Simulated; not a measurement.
# Pd2Y2O4, r2SCAN: a self-consistent calculation at fixed positions

Program: an electronic-structure code (development build), plane waves with its own PAW datasets. The cell is a known structure type with other elements put in, then strained and with its atoms displaced. It was generated, and needn't be a real material.

## Input

Lengths are in Å, energies in eV and positions fractional. Keys for the starting density, mixing and convergence are left out.

```yaml
crystal:
  lattice:
    - [1.826156, 3.14559, 0.070602]
    - [-1.676574, 3.059229, -0.028687]
    - [0.343256, 0.083663, 11.997627]
  atoms:
    - { symbol: Pd, position: [0.328637, 0.329086, 0.249802] }
    - { symbol: Pd, position: [0.685213, 0.652698, 0.747027] }
    - { symbol: "Y", position: [0.02112, 0.999171, 0.992454] }
    - { symbol: "Y", position: [0.992736, 0.016257, 0.508294] }
    - { symbol: O, position: [0.345917, 0.331745, 0.077536] }
    - { symbol: O, position: [0.696809, 0.631212, 0.585489] }
    - { symbol: O, position: [0.32637, 0.354045, 0.415218] }
    - { symbol: O, position: [0.678115, 0.649827, 0.911802] }
kpoints:
  mp_grid: { grid: [6, 6, 2], shift: [0.0, 0.5, 0.5] }
magnetization:
  spin_polarized: false
scf:
  occupations: { method: fermi_dirac, width: 0.0232 }
  lower_state_search: "off"
hamiltonian:
  pseudopotentials: { kind: paw }
  xc: r2scan
basis:
  ecutwfc: 500
```

## Result

- Free energy: -23972.9634 eV per cell, -2996.6204 eV per atom (its zero depends on the PAW datasets)
- Energy extrapolated to zero smearing: -23972.9615 eV per cell
- Valence electrons: 82
- k-points at the start of the run: 36
- Spin: not polarised

Electrons near each atom are the smooth valence density's integral over a sphere (radii in Å: Pd 1.40, Y 1.40, O 0.95). The spheres may overlap, only waves up to 11 Å⁻¹ are summed, and the values aren't ionic charges.

| Atom | Electrons |
|---|---|
| Pd 1 | 17.15 |
| Pd 2 | 17.37 |
| Y 3 | 9.03 |
| Y 4 | 9.11 |
| O 5 | 5.74 |
| O 6 | 5.84 |
| O 7 | 5.74 |
| O 8 | 5.79 |

Long-wave Fourier components of the smooth valence density, as its integral over the cell times exp(-iG·r), in electrons:

| h k l | d, Å | Re | Im |
|---|---|---|---|
| 0 0 1 | 11.982 | -0.21 | 1.38 |
| 0 0 2 | 5.991 | -3.37 | -0.34 |
| 0 0 3 | 3.994 | 1.19 | 2.00 |
| 1 0 0 | 3.110 | -7.84 | 0.62 |
| 1 1 0 | 3.099 | -10.3 | -1.01 |
| 1 0 1 | 3.052 | -30.2 | 0.70 |
| 1 1 1 | 3.009 | 27.8 | 0.42 |
| 0 0 4 | 2.996 | 24.6 | 0.31 |
| 1 1 -1 | 2.992 | -27.7 | -0.56 |
| 0 1 0 | 2.984 | -12.5 | -1.74 |
| 1 0 -1 | 2.970 | 27.8 | -3.07 |
| 0 1 -1 | 2.925 | 27.3 | 1.34 |
| 0 1 1 | 2.867 | -25.1 | -0.90 |
| 1 0 2 | 2.825 | 16.4 | -1.05 |

This state isn't known to be the ground state.
